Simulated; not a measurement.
# Yb2Cu2Hf2S6, PBE: a self-consistent calculation at fixed positions

Program: an electronic-structure code (development build), plane waves with its own PAW datasets. The cell is a known structure type with other elements put in, then strained and with its atoms displaced. It was generated, and needn't be a real material.

## Input

Lengths are in Å, energies in eV and positions fractional. Keys for the starting density, mixing and convergence are left out.

```yaml
crystal:
  lattice:
    - [3.603254, 0.030217, -0.002418]
    - [1.744676, -6.546878, -0.140287]
    - [0.006353, -0.193881, -9.302788]
  atoms:
    - { symbol: Yb, position: [0.724084, 0.477017, 0.758892] }
    - { symbol: Yb, position: [0.256559, 0.481803, 0.251092] }
    - { symbol: Cu, position: [0.504787, 0.05775, 0.768583] }
    - { symbol: Cu, position: [0.591764, 0.908718, 0.258148] }
    - { symbol: Hf, position: [0.004776, 0.018097, 0.995588] }
    - { symbol: Hf, position: [0.962547, 0.991514, 0.498443] }
    - { symbol: S, position: [0.057957, 0.850956, 0.735006] }
    - { symbol: S, position: [0.939068, 0.115331, 0.25099] }
    - { symbol: S, position: [0.358005, 0.256096, 0.96296] }
    - { symbol: S, position: [0.625757, 0.75329, 0.480079] }
    - { symbol: S, position: [0.661414, 0.712057, 0.048664] }
    - { symbol: S, position: [0.354349, 0.238965, 0.54971] }
kpoints:
  mp_grid: { grid: [5, 3, 2], shift: [0.5, 0.5, 0.5] }
magnetization:
  spin_polarized: false
scf:
  occupations: { method: fermi_dirac }
  lower_state_search: "off"
hamiltonian:
  pseudopotentials: { kind: paw }
  xc: pbe
basis:
  ecutwfc: 420
```

## Result

- Free energy: -77708.2399 eV per cell, -6475.6867 eV per atom (its zero depends on the PAW datasets)
- Energy extrapolated to zero smearing: -77708.1369 eV per cell
- Valence electrons: 174
- k-points at the start of the run: 15
- Spin: not polarised

Electrons near each atom are the smooth valence density's integral over a sphere (radii in Å: Yb 1.40, Cu 1.40, Hf 1.40, S 1.32). The spheres may overlap, only waves up to 11 Å⁻¹ are summed, and the values aren't ionic charges.

| Atom | Electrons |
|---|---|
| Yb 1 | 22.01 |
| Yb 2 | 22.00 |
| Cu 3 | 19.10 |
| Cu 4 | 19.09 |
| Hf 5 | 24.25 |
| Hf 6 | 24.54 |
| S 7 | 5.69 |
| S 8 | 5.78 |
| S 9 | 5.68 |
| S 10 | 5.66 |
| S 11 | 5.39 |
| S 12 | 5.55 |

Long-wave Fourier components of the smooth valence density, as its integral over the cell times exp(-iG·r), in electrons:

| h k l | d, Å | Re | Im |
|---|---|---|---|
| 0 0 1 | 9.297 | 1.67 | 0.93 |
| 0 1 0 | 6.557 | 41.3 | -3.05 |
| 0 1 1 | 5.468 | 11.9 | -4.14 |
| 0 1 -1 | 5.255 | -15.7 | -7.47 |
| 0 0 2 | 4.648 | -23.2 | 6.97 |
| 0 1 2 | 3.870 | 45.4 | 4.24 |
| 0 1 -2 | 3.719 | 40.4 | -3.70 |
| 1 0 0 | 3.489 | 3.51 | 12.7 |
| 1 1 0 | 3.459 | 7.30 | 9.52 |
| 0 2 0 | 3.279 | 74.7 | 8.78 |
| 1 0 -1 | 3.277 | 21.3 | 0.60 |
| 1 0 1 | 3.257 | -22.4 | -8.06 |
| 1 1 1 | 3.256 | 23.5 | -0.70 |
| 1 1 -1 | 3.228 | -23.3 | -15.3 |

This state isn't known to be the ground state.
